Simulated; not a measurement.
# AsPRb6, a composed functional: a self-consistent calculation at fixed positions

Program: an electronic-structure code (development build), plane waves with its own PAW datasets. The cell is a crystal's, with a point defect. It was generated, and needn't be a real material.

## Input

Lengths are in Å, energies in eV and positions fractional. Keys for the starting density, mixing and convergence are left out.

```yaml
crystal:
  lattice:
    - [5.896809, 0.055699, -0.012556]
    - [-2.900167, 5.058642, -0.039265]
    - [-0.022262, -0.093239, 10.526626]
  atoms:
    - { symbol: As, position: [0.322004, 0.6752, 0.270976] }
    - { symbol: P, position: [0.630951, 0.290026, 0.770916] }
    - { symbol: Rb, position: [0.995569, 0.997282, 0.248952] }
    - { symbol: Rb, position: [0.98869, 0.984258, 0.768054] }
    - { symbol: Rb, position: [0.337012, 0.66604, 0.571494] }
    - { symbol: Rb, position: [0.668621, 0.319716, 0.081381] }
    - { symbol: Rb, position: [0.345004, 0.65717, 0.911954] }
    - { symbol: Rb, position: [0.659976, 0.352497, 0.418645] }
kpoints:
  mp_grid: { grid: [2, 2, 1], shift: [0, 0, 0] }
magnetization:
  spin_polarized: false
scf:
  occupations: { method: cold, width: 0.0283 }
hamiltonian:
  pseudopotentials: { kind: paw }
  xc: { exchange: pbesol, correlation: pbesol, exx: { coeff: 0.219 } }
total_charge: 1
basis:
  ecutwfc: 420
```

## Result

The hybrid ran on the mesh above. Its free energy and density were then corrected to a 4×4×2 mesh, by adding the change that a PBEsol run showed between the two meshes.

- Free energy: -24965.0077 eV per cell, -3120.6260 eV per atom (its zero depends on the PAW datasets)
- Valence electrons: 73
- k-points at the start of the run: 4
- Spin: not polarised

Electrons near each atom are the smooth valence density's integral over a sphere (radii in Å: As 1.40, P 1.39, Rb 1.40). The spheres may overlap, only waves up to 11 Å⁻¹ are summed, and the values aren't ionic charges.

| Atom | Electrons |
|---|---|
| As 1 | 13.84 |
| P 2 | 4.12 |
| Rb 3 | 7.47 |
| Rb 4 | 7.46 |
| Rb 5 | 7.46 |
| Rb 6 | 7.46 |
| Rb 7 | 7.45 |
| Rb 8 | 7.45 |

Long-wave Fourier components of the smooth valence density, as its integral over the cell times exp(-iG·r), in electrons:

| h k l | d, Å | Re | Im |
|---|---|---|---|
| 0 0 1 | 10.525 | -0.72 | -9.95 |
| 0 0 2 | 5.263 | -16.0 | 6.68 |
| 1 0 0 | 5.143 | -9.30 | -8.12 |
| 0 1 0 | 5.085 | -7.60 | 8.74 |
| 1 -1 0 | 5.060 | -8.85 | 7.48 |
| 1 0 -1 | 4.644 | 5.38 | -0.46 |
| 0 1 -1 | 4.611 | -1.76 | -7.59 |
| 1 0 1 | 4.598 | -2.69 | 5.33 |
| 1 -1 1 | 4.570 | 3.59 | 4.86 |
| 1 -1 -1 | 4.551 | -1.77 | -7.07 |
| 0 1 1 | 4.547 | 6.16 | 1.91 |
| 1 0 -2 | 3.701 | -12.2 | 8.78 |
| 0 1 -2 | 3.690 | -7.47 | -6.21 |
| 1 -1 2 | 3.657 | -9.17 | -6.19 |

This state isn't known to be the ground state.
